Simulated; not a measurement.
# P6Ti8, r2SCAN: a self-consistent calculation at fixed positions

Program: an electronic-structure code (development build), plane waves with its own PAW datasets. The cell is strained, with displaced atoms. It was generated, and needn't be a real material.

## Input

Lengths are in Å, energies in eV and positions fractional. Keys for the starting density, mixing and convergence are left out.

```yaml
crystal:
  lattice:
    - [-3.738376, 3.755214, 3.778151]
    - [3.711414, -3.777102, 3.773077]
    - [3.769203, 3.807929, -3.800039]
  atoms:
    - { symbol: P, position: [0.210507, 0.624252, 0.328489] }
    - { symbol: P, position: [0.381062, 0.247743, 0.617809] }
    - { symbol: P, position: [0.736959, 0.85453, 0.116263] }
    - { symbol: P, position: [0.115683, 0.79325, 0.877656] }
    - { symbol: P, position: [0.599872, 0.33767, 0.226549] }
    - { symbol: P, position: [0.865392, 0.099193, 0.708085] }
    - { symbol: Ti, position: [0.156848, 0.142437, 0.150303] }
    - { symbol: Ti, position: [0.807399, 0.468465, 0.999476] }
    - { symbol: Ti, position: [0.52635, 0.998215, 0.366273] }
    - { symbol: Ti, position: [0.976931, 0.902553, 0.493584] }
    - { symbol: Ti, position: [0.329927, 0.497998, 0.973673] }
    - { symbol: Ti, position: [0.627127, 0.653324, 0.57937] }
    - { symbol: Ti, position: [0.969026, 0.38786, 0.470285] }
    - { symbol: Ti, position: [0.552938, 0.0102, 0.862893] }
kpoints:
  mp_grid: { grid: [4, 4, 4], shift: [0.5, 0.5, 0.5] }
magnetization:
  spin_polarized: false
scf:
  occupations: { method: fermi_dirac }
  lower_state_search: "off"
hamiltonian:
  pseudopotentials: { kind: paw }
  xc: r2scan
basis:
  ecutwfc: 500
```

## Result

- Free energy: -24603.4992 eV per cell, -1757.3928 eV per atom (its zero depends on the PAW datasets)
- Energy extrapolated to zero smearing: -24603.3466 eV per cell
- Valence electrons: 126
- k-points at the start of the run: 32
- Spin: not polarised

Electrons near each atom are the smooth valence density's integral over a sphere (radii in Å: P 1.39, Ti 1.40). The spheres may overlap, only waves up to 11 Å⁻¹ are summed, and the values aren't ionic charges.

| Atom | Electrons |
|---|---|
| P 1 | 4.89 |
| P 2 | 4.82 |
| P 3 | 4.98 |
| P 4 | 4.78 |
| P 5 | 5.13 |
| P 6 | 5.37 |
| Ti 7 | 11.13 |
| Ti 8 | 11.14 |
| Ti 9 | 11.24 |
| Ti 10 | 11.51 |
| Ti 11 | 10.94 |
| Ti 12 | 11.07 |
| Ti 13 | 11.08 |
| Ti 14 | 11.13 |

Long-wave Fourier components of the smooth valence density, as its integral over the cell times exp(-iG·r), in electrons:

| h k l | d, Å | Re | Im |
|---|---|---|---|
| 0 1 -1 | 5.359 | -1.96 | -5.57 |
| 0 0 1 | 5.340 | -2.57 | -4.56 |
| 1 0 -1 | 5.333 | -1.30 | -2.88 |
| 1 0 0 | 5.328 | -2.25 | 7.90 |
| 1 -1 0 | 5.297 | 0.66 | 4.11 |
| 0 1 0 | 5.295 | 3.08 | -2.87 |
| 1 -1 1 | 3.781 | -4.94 | -1.57 |
| 1 1 -1 | 3.776 | 7.71 | -0.62 |
| 1 -1 -1 | 3.740 | -0.34 | -2.55 |
| 0 1 -2 | 3.099 | -15.8 | -2.29 |
| 1 1 -2 | 3.096 | 17.8 | 1.44 |
| 1 0 -2 | 3.083 | 10.3 | 15.1 |
| 1 0 1 | 3.080 | -13.1 | -12.9 |
| 2 0 -1 | 3.076 | -20.9 | 2.43 |

This state isn't known to be the ground state.
